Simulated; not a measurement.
# NH2, r2SCAN: a self-consistent calculation at fixed positions

Program: an electronic-structure code (development build), plane waves with its own PAW datasets. The system is an isolated atom, molecule or cluster in a periodic box.

## Input

Lengths are in Å, energies in eV and positions fractional. Keys for the starting density, mixing and convergence are left out.

```yaml
crystal:
  lattice:
    - [10.949922, 0.0, 0.0]
    - [0.0, 10.943943, 0.0]
    - [0.0, 0.0, 10.915062]
  atoms:
    - { symbol: "N", position: [0.467891397, 0.534707281, 0.510909787], spin: 1.0 }
    - { symbol: H, position: [0.550921219, 0.516565086, 0.544742261] }
    - { symbol: H, position: [0.449078781, 0.465292719, 0.455257739] }
kpoints:
  mp_grid: { grid: [1, 1, 1], shift: [0.0, 0.0, 0.0] }
magnetization:
  spin_polarized: true
scf:
  occupations: { method: fermi_dirac }
hamiltonian:
  pseudopotentials: { kind: paw }
  xc: r2scan
basis:
  ecutwfc: 500
```

## Result

- Free energy: -415.1960 eV per cell, -138.3987 eV per atom (its zero depends on the PAW datasets)
- Energy extrapolated to zero smearing: -415.1960 eV per cell
- Valence electrons: 7
- k-points at the start of the run: 1
- Spin: collinear
- Total spin moment of the cell: about 1.0 μB

Electrons near each atom are the smooth valence density's integral over a sphere (radii in Å: N 1.02, H 0.66). The spheres may overlap, only waves up to 11 Å⁻¹ are summed, and the values aren't ionic charges. The spin moments are the program's own, from other spheres that don't overlap.

| Atom | Electrons | Spin moment, μB |
|---|---|---|
| N 1 | 5.02 | 0.23 |
| H 2 | 1.00 | -0.01 |
| H 3 | 1.02 | -0.01 |

Long-wave Fourier components of the smooth valence density, as its integral over the cell times exp(-iG·r), in electrons:

| h k l | d, Å | Re | Im |
|---|---|---|---|
| 1 0 0 | 10.950 | -6.57 | -1.08 |
| 0 1 0 | 10.944 | -6.59 | 1.09 |
| 0 0 1 | 10.915 | -6.69 | 0.37 |
| 1 1 0 | 7.741 | 6.38 | -0.02 |
| 1 -1 0 | 7.741 | 6.00 | 2.03 |
| 1 0 1 | 7.730 | 6.24 | 0.69 |
| 1 0 -1 | 7.730 | 6.32 | 1.39 |
| 0 1 1 | 7.728 | 6.15 | -1.39 |
| 0 1 -1 | 7.728 | 6.46 | -0.70 |
| 1 1 1 | 6.314 | -5.92 | 0.37 |
| 1 1 -1 | 6.314 | -6.29 | -0.34 |
| 1 -1 1 | 6.314 | -5.84 | -1.65 |
| 1 -1 -1 | 6.314 | -5.65 | -2.25 |
| 2 0 0 | 5.475 | 5.43 | 1.88 |

This state isn't known to be the ground state.
